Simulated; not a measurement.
# Cs, r2SCAN: a self-consistent calculation at fixed positions

Program: an electronic-structure code (development build), plane waves with its own PAW datasets. The system is an isolated atom, molecule or cluster in a periodic box.

## Input

Lengths are in Å, energies in eV and positions fractional. Keys for the starting density, mixing and convergence are left out.

```yaml
crystal:
  lattice:
    - [9.629352, 0.0, 0.0]
    - [0.0, 8.588729, 0.0]
    - [0.0, 0.0, 8.273012]
  atoms:
    - { symbol: Cs, position: [0.918587, 0.799017, 0.309553] }
kpoints:
  mp_grid: { grid: [1, 1, 1], shift: [0.0, 0.0, 0.0] }
magnetization:
  spin_polarized: false
scf:
  occupations: { method: fermi_dirac, width: 0.0118 }
  lower_state_search: "off"
hamiltonian:
  pseudopotentials: { kind: paw }
  xc: r2scan
basis:
  ecutwfc: 500
```

## Result

- Free energy: -5685.4581 eV per cell, -5685.4581 eV per atom (its zero depends on the PAW datasets)
- Energy extrapolated to zero smearing: -5685.4499 eV per cell
- Valence electrons: 9
- k-points at the start of the run: 1
- Spin: not polarised

Electrons near each atom are the smooth valence density's integral over a sphere (radii in Å: Cs 1.40). The spheres may overlap, only waves up to 11 Å⁻¹ are summed, and the values aren't ionic charges.

| Atom | Electrons |
|---|---|
| Cs 1 | 6.65 |

Long-wave Fourier components of the smooth valence density, as its integral over the cell times exp(-iG·r), in electrons:

| h k l | d, Å | Re | Im |
|---|---|---|---|
| 1 0 0 | 9.629 | 6.68 | 3.75 |
| 0 1 0 | 8.589 | 2.23 | 7.00 |
| 0 0 1 | 8.273 | -2.64 | -6.72 |
| 1 1 0 | 6.410 | -1.33 | 6.44 |
| 1 -1 0 | 6.410 | 4.80 | -4.49 |
| 1 0 1 | 6.275 | 0.89 | -6.43 |
| 1 0 -1 | 6.275 | -5.03 | 4.11 |
| 0 1 1 | 5.958 | 4.89 | -3.97 |
| 0 1 -1 | 5.958 | -6.29 | -0.42 |
| 1 1 1 | 5.067 | 5.64 | -0.97 |
| 1 1 -1 | 5.067 | -4.79 | -3.13 |
| 1 -1 1 | 5.067 | -5.16 | -2.47 |
| 1 -1 -1 | 5.067 | 2.11 | 5.32 |
| 2 0 0 | 4.815 | 2.90 | 4.75 |

This state isn't known to be the ground state.
